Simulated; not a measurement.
# Au4ZrHfIn2, r2SCAN: a self-consistent calculation at fixed positions

Program: an electronic-structure code (development build), plane waves with its own PAW datasets. The cell is a crystal's, with a point defect. It was generated, and needn't be a real material.

## Input

Lengths are in Å, energies in eV and positions fractional. Keys for the starting density, mixing and convergence are left out.

```yaml
crystal:
  lattice:
    - [-3.259464, -0.128643, 3.21139]
    - [3.278257, 0.035234, 3.230182]
    - [0.163877, 6.493548, -0.09341]
  atoms:
    - { symbol: Au, position: [0.957281, 0.460206, 0.234101] }
    - { symbol: Au, position: [0.499331, 0.007274, 0.77886] }
    - { symbol: Au, position: [0.035281, 0.47331, 0.736488] }
    - { symbol: Au, position: [0.494438, 0.999842, 0.236353] }
    - { symbol: Zr, position: [0.968385, 0.984076, 0.963053] }
    - { symbol: Hf, position: [0.486671, 0.504441, 0.484495] }
    - { symbol: In, position: [0.966848, 0.001949, 0.534012] }
    - { symbol: In, position: [0.492242, 0.554401, 0.014452] }
kpoints:
  mp_grid: { grid: [4, 4, 3], shift: [0.0, 0.0, 0.5] }
magnetization:
  spin_polarized: false
scf:
  occupations: { method: fermi_dirac }
  lower_state_search: "off"
hamiltonian:
  pseudopotentials: { kind: paw }
  xc: r2scan
basis:
  ecutwfc: 500
```

## Result

- Free energy: -83806.3950 eV per cell, -10475.7994 eV per atom (its zero depends on the PAW datasets)
- Energy extrapolated to zero smearing: -83806.3635 eV per cell
- Valence electrons: 140
- k-points at the start of the run: 26
- Spin: not polarised

Electrons near each atom are the smooth valence density's integral over a sphere (radii in Å: Au 1.40, Zr 1.40, Hf 1.40, In 1.40). The spheres may overlap, only waves up to 11 Å⁻¹ are summed, and the values aren't ionic charges.

| Atom | Electrons |
|---|---|
| Au 1 | 18.17 |
| Au 2 | 18.37 |
| Au 3 | 18.28 |
| Au 4 | 18.20 |
| Zr 5 | 10.40 |
| Hf 6 | 24.01 |
| In 7 | 11.80 |
| In 8 | 11.95 |

Long-wave Fourier components of the smooth valence density, as its integral over the cell times exp(-iG·r), in electrons:

| h k l | d, Å | Re | Im |
|---|---|---|---|
| 0 0 1 | 6.485 | -8.57 | 1.19 |
| 0 1 0 | 4.601 | -11.6 | -2.30 |
| 1 0 0 | 4.570 | -14.0 | 1.60 |
| 1 0 -1 | 3.838 | 0.34 | -5.32 |
| 0 1 1 | 3.779 | 12.9 | 8.93 |
| 0 1 -1 | 3.727 | 13.3 | -2.84 |
| 1 0 1 | 3.641 | 10.7 | 7.89 |
| 1 -1 0 | 3.266 | -9.29 | 11.1 |
| 0 0 2 | 3.243 | -9.81 | -0.61 |
| 1 1 0 | 3.220 | -8.35 | -3.29 |
| 1 -1 -1 | 2.978 | -10.5 | -2.28 |
| 1 1 -1 | 2.918 | -6.72 | -2.59 |
| 1 -1 1 | 2.860 | -19.0 | 0.93 |
| 1 1 1 | 2.851 | -22.3 | -4.18 |

This state isn't known to be the ground state.
